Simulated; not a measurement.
# SiCs2F6, PBEsol: a self-consistent calculation at fixed positions

Program: an electronic-structure code (development build), plane waves with its own PAW datasets. The cell is strained, with displaced atoms. It was generated, and needn't be a real material.

## Input

Lengths are in Å, energies in eV and positions fractional. Keys for the starting density, mixing and convergence are left out.

```yaml
crystal:
  lattice:
    - [0.140683, 4.43999, 4.551185]
    - [4.572913, 0.040006, 4.651862]
    - [4.492709, 4.460463, 0.12021]
  atoms:
    - { symbol: Si, position: [0.010488, 0.997868, 0.996257] }
    - { symbol: Cs, position: [0.2173, 0.250631, 0.263595] }
    - { symbol: Cs, position: [0.75452, 0.752917, 0.727708] }
    - { symbol: F, position: [0.776231, 0.222892, 0.217064] }
    - { symbol: F, position: [0.194992, 0.795034, 0.208738] }
    - { symbol: F, position: [0.214565, 0.773299, 0.81069] }
    - { symbol: F, position: [0.799701, 0.198906, 0.782439] }
    - { symbol: F, position: [0.18861, 0.205894, 0.788708] }
    - { symbol: F, position: [0.806849, 0.78053, 0.204295] }
kpoints:
  mp_grid: { grid: [4, 4, 4], shift: [0.5, 0.0, 0.5] }
magnetization:
  spin_polarized: false
scf:
  occupations: { method: gaussian, width: 0.0505 }
  lower_state_search: "off"
hamiltonian:
  pseudopotentials: { kind: paw }
  xc: pbesol
basis:
  ecutwfc: 420
```

## Result

- Free energy: -16606.2514 eV per cell, -1845.1390 eV per atom (its zero depends on the PAW datasets)
- Energy extrapolated to zero smearing: -16606.2514 eV per cell
- Valence electrons: 64
- k-points at the start of the run: 32
- Spin: not polarised

Electrons near each atom are the smooth valence density's integral over a sphere (radii in Å: Si 1.40, Cs 1.40, F 0.96). The spheres may overlap, only waves up to 11 Å⁻¹ are summed, and the values aren't ionic charges.

| Atom | Electrons |
|---|---|
| Si 1 | 5.05 |
| Cs 2 | 6.69 |
| Cs 3 | 6.69 |
| F 4 | 6.65 |
| F 5 | 6.72 |
| F 6 | 6.70 |
| F 7 | 6.68 |
| F 8 | 6.72 |
| F 9 | 6.68 |

Long-wave Fourier components of the smooth valence density, as its integral over the cell times exp(-iG·r), in electrons:

| h k l | d, Å | Re | Im |
|---|---|---|---|
| 1 1 1 | 5.284 | 13.2 | 0.38 |
| 0 1 0 | 5.221 | 11.3 | 0.26 |
| 0 0 1 | 5.101 | 11.0 | -0.20 |
| 1 0 0 | 5.069 | 14.9 | 0.28 |
| 1 1 0 | 4.537 | 6.32 | -0.53 |
| 0 1 1 | 4.458 | 5.23 | 2.17 |
| 1 0 1 | 4.430 | 5.90 | -2.03 |
| 1 2 1 | 3.261 | -0.62 | 0.80 |
| 2 1 1 | 3.176 | 0.89 | -0.56 |
| 1 1 2 | 3.164 | -0.75 | 2.37 |
| 0 1 -1 | 3.164 | -0.95 | 0.73 |
| 1 -1 0 | 3.121 | -1.14 | 0.08 |
| 1 0 -1 | 3.105 | -0.53 | -0.91 |
| 2 2 1 | 2.770 | -1.92 | -0.82 |

This state isn't known to be the ground state.
